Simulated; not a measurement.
# S4Nd2, PBE: a self-consistent calculation at fixed positions

Program: an electronic-structure code (development build), plane waves with its own PAW datasets. The cell is strained, with displaced atoms. It was generated, and needn't be a real material.

## Input

Lengths are in Å, energies in eV and positions fractional. Keys for the starting density, mixing and convergence are left out.

```yaml
crystal:
  lattice:
    - [-0.008222, 4.038655, 4.000903]
    - [4.081969, 0.01086, 3.981821]
    - [4.053834, 3.991438, 0.038995]
  atoms:
    - { symbol: S, position: [0.611451, 0.634017, 0.62267] }
    - { symbol: S, position: [0.131769, 0.627527, 0.6179] }
    - { symbol: S, position: [0.608898, 0.629014, 0.11749] }
    - { symbol: S, position: [0.625952, 0.130362, 0.642392] }
    - { symbol: Nd, position: [0.97743, 0.99843, 0.026159] }
    - { symbol: Nd, position: [0.248329, 0.260125, 0.242009] }
kpoints:
  mp_grid: { grid: [4, 4, 4], shift: [0.5, 0.0, 0.5] }
magnetization:
  spin_polarized: false
scf:
  occupations: { method: fermi_dirac }
  lower_state_search: "off"
hamiltonian:
  pseudopotentials: { kind: paw }
  xc: pbe
basis:
  ecutwfc: 420
```

## Result

- Free energy: -18269.5367 eV per cell, -3044.9228 eV per atom (its zero depends on the PAW datasets)
- Energy extrapolated to zero smearing: -18268.9359 eV per cell
- Valence electrons: 52
- k-points at the start of the run: 32
- Spin: not polarised

Electrons near each atom are the smooth valence density's integral over a sphere (radii in Å: S 1.32, Nd 1.40). The spheres may overlap, only waves up to 11 Å⁻¹ are summed, and the values aren't ionic charges.

| Atom | Electrons |
|---|---|
| S 1 | 5.13 |
| S 2 | 5.13 |
| S 3 | 5.13 |
| S 4 | 5.13 |
| Nd 5 | 11.51 |
| Nd 6 | 11.51 |

Long-wave Fourier components of the smooth valence density, as its integral over the cell times exp(-iG·r), in electrons:

| h k l | d, Å | Re | Im |
|---|---|---|---|
| 1 0 0 | 4.668 | 3.08 | -3.02 |
| 1 1 1 | 4.655 | 3.55 | 3.89 |
| 0 1 0 | 4.637 | 3.29 | -3.39 |
| 0 0 1 | 4.594 | 4.36 | -5.02 |
| 0 1 1 | 4.072 | 0.30 | -1.32 |
| 1 0 1 | 4.009 | -0.65 | -0.75 |
| 1 1 0 | 3.971 | 0.68 | 1.85 |
| 1 -1 0 | 2.870 | 12.2 | 1.90 |
| 1 2 1 | 2.850 | 12.2 | 0.24 |
| 1 1 2 | 2.844 | 12.0 | -1.87 |
| 2 1 1 | 2.842 | 12.0 | 0.81 |
| 1 0 -1 | 2.836 | 11.8 | 2.07 |
| 0 1 -1 | 2.801 | 11.7 | 0.03 |
| 0 2 1 | 2.452 | 7.94 | 6.25 |

This state isn't known to be the ground state.
